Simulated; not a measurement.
# N2Ti5I2Cu, r2SCAN: a self-consistent calculation at fixed positions

Program: an electronic-structure code (development build), plane waves with its own PAW datasets. The cell is a stack of two films. It was generated, and needn't be a real material.

## Input

Lengths are in Å, energies in eV and positions fractional. Keys for the starting density, mixing and convergence are left out.

```yaml
crystal:
  lattice:
    - [3.975431, 0.003314, 0.067033]
    - [0.002909, 3.817722, 0.047262]
    - [0.224166, 0.180057, 14.138677]
  atoms:
    - { symbol: "N", position: [0.114245, 0.761846, 0.295672] }
    - { symbol: "N", position: [0.594302, 0.221655, 0.33808] }
    - { symbol: Ti, position: [0.121581, 0.264704, 0.364415], spin: 1.0 }
    - { symbol: Ti, position: [0.626513, 0.762888, 0.267335], spin: 1.0 }
    - { symbol: I, position: [0.149262, 0.766133, 0.51986] }
    - { symbol: I, position: [0.674413, 0.252937, 0.120011] }
    - { symbol: Ti, position: [0.166891, 0.568083, 0.732774], spin: 1.0 }
    - { symbol: Cu, position: [0.658642, 0.511161, 0.873703], spin: 1.0 }
    - { symbol: Ti, position: [0.147587, 0.019319, 0.887641], spin: 1.0 }
    - { symbol: Ti, position: [0.690385, 0.055514, 0.702678], spin: 1.0 }
kpoints:
  mp_grid: { grid: [5, 5, 2], shift: [0.0, 0.0, 0.5] }
magnetization:
  spin_polarized: true
scf:
  occupations: { method: gaussian, width: 0.0576 }
hamiltonian:
  pseudopotentials: { kind: paw }
  xc: r2scan
basis:
  ecutwfc: 500
```

## Result

- Free energy: -34983.0265 eV per cell, -3498.3027 eV per atom (its zero depends on the PAW datasets)
- Energy extrapolated to zero smearing: -34983.0211 eV per cell
- Valence electrons: 123
- k-points at the start of the run: 25
- Spin: collinear
- Total spin moment of the cell: about -0.3 μB

Electrons near each atom are the smooth valence density's integral over a sphere (radii in Å: N 1.02, Ti 1.40, I 1.40, Cu 1.40). The spheres may overlap, only waves up to 11 Å⁻¹ are summed, and the values aren't ionic charges. The spin moments are the program's own, from other spheres that don't overlap.

| Atom | Electrons | Spin moment, μB |
|---|---|---|
| N 1 | 4.93 | -0.02 |
| N 2 | 4.94 | -0.02 |
| Ti 3 | 11.22 | 0.12 |
| Ti 4 | 11.20 | 0.12 |
| I 5 | 15.14 | -0.01 |
| I 6 | 15.14 | 0.00 |
| Ti 7 | 10.78 | -0.48 |
| Cu 8 | 18.45 | 0.01 |
| Ti 9 | 10.55 | 1.20 |
| Ti 10 | 10.68 | -1.21 |

Long-wave Fourier components of the smooth valence density, as its integral over the cell times exp(-iG·r), in electrons:

| h k l | d, Å | Re | Im |
|---|---|---|---|
| 0 0 1 | 14.130 | 0.10 | 5.18 |
| 0 0 2 | 7.065 | -20.4 | 21.0 |
| 0 0 3 | 4.710 | -9.64 | 5.19 |
| 1 0 0 | 3.974 | -0.84 | 7.93 |
| 1 0 1 | 3.858 | -11.2 | 27.4 |
| 0 1 0 | 3.817 | -5.47 | 0.71 |
| 1 0 -1 | 3.793 | -19.3 | 18.5 |
| 0 1 1 | 3.708 | -15.7 | -21.1 |
| 0 1 -1 | 3.662 | 0.25 | -7.65 |
| 0 0 4 | 3.532 | -15.3 | -6.34 |
| 1 0 2 | 3.513 | 16.9 | -8.62 |
| 1 0 -2 | 3.416 | 1.63 | -16.1 |
| 0 1 2 | 3.394 | 0.20 | -9.24 |
| 0 1 -2 | 3.323 | 4.10 | 10.8 |

This state isn't known to be the ground state.
